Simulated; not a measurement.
# CsGaHSn, r2SCAN with spin-orbit coupling: a self-consistent calculation at fixed positions

Program: an electronic-structure code (development build), plane waves with its own PAW datasets. The cell is a known structure type with other elements put in, then strained and with its atoms displaced. It was generated, and needn't be a real material.

## Input

Lengths are in Å, energies in eV and positions fractional. Keys for the starting density, mixing and convergence are left out.

```yaml
crystal:
  lattice:
    - [4.793034, -0.085033, -0.037909]
    - [-2.470158, 4.199756, 0.075353]
    - [-0.044054, 0.075679, 5.415569]
  atoms:
    - { symbol: Cs, position: [0.989767, 0.01688, 0.991169] }
    - { symbol: Ga, position: [0.674682, 0.340329, 0.537374] }
    - { symbol: H, position: [0.658927, 0.352193, 0.869191] }
    - { symbol: Sn, position: [0.347088, 0.669259, 0.441411] }
kpoints:
  mp_grid: { grid: [5, 4, 4], shift: [0.0, 0.5, 0.5] }
magnetization:
  noncollinear: true
  spin_orbit: true
scf:
  occupations: { method: fermi_dirac }
hamiltonian:
  pseudopotentials: { kind: paw_fr }
  xc: r2scan
basis:
  ecutwfc: 500
```

## Result

- Free energy: -15505.4316 eV per cell, -3876.3579 eV per atom (its zero depends on the PAW datasets)
- Energy extrapolated to zero smearing: -15505.3785 eV per cell
- Valence electrons: 37
- k-points at the start of the run: 40
- Spin: spinor wavefunctions, with every site's spin moment under 0.01 μB

Electrons near each atom are the smooth valence density's integral over a sphere (radii in Å: Cs 1.40, Ga 1.40, H 0.66, Sn 1.40). The spheres may overlap, only waves up to 11 Å⁻¹ are summed, and the values aren't ionic charges.

| Atom | Electrons |
|---|---|
| Cs 1 | 6.72 |
| Ga 2 | 11.95 |
| H 3 | 0.63 |
| Sn 4 | 12.21 |

Long-wave Fourier components of the smooth valence density, as its integral over the cell times exp(-iG·r), in electrons:

| h k l | d, Å | Re | Im |
|---|---|---|---|
| 0 0 1 | 5.414 | -15.1 | -0.50 |
| 1 -1 0 | 4.215 | -5.33 | 0.17 |
| 0 1 0 | 4.154 | -6.33 | -1.14 |
| 1 0 0 | 4.088 | -6.29 | 2.04 |
| 1 -1 -1 | 3.370 | 6.49 | 0.41 |
| 0 1 1 | 3.340 | 17.5 | 0.02 |
| 1 -1 1 | 3.283 | 16.8 | 0.97 |
| 1 0 1 | 3.263 | 7.03 | -0.17 |
| 1 0 -1 | 3.262 | 17.1 | -1.56 |
| 0 1 -1 | 3.253 | 6.95 | -0.33 |
| 0 0 2 | 2.707 | 15.4 | 2.16 |
| 1 -2 0 | 2.435 | 16.7 | 0.57 |
| 2 -1 0 | 2.395 | 16.3 | -0.96 |
| 1 1 0 | 2.362 | 16.2 | -1.49 |

A later search on this cell and these settings reached a state 42 meV per atom lower, so the state above isn't the ground state.
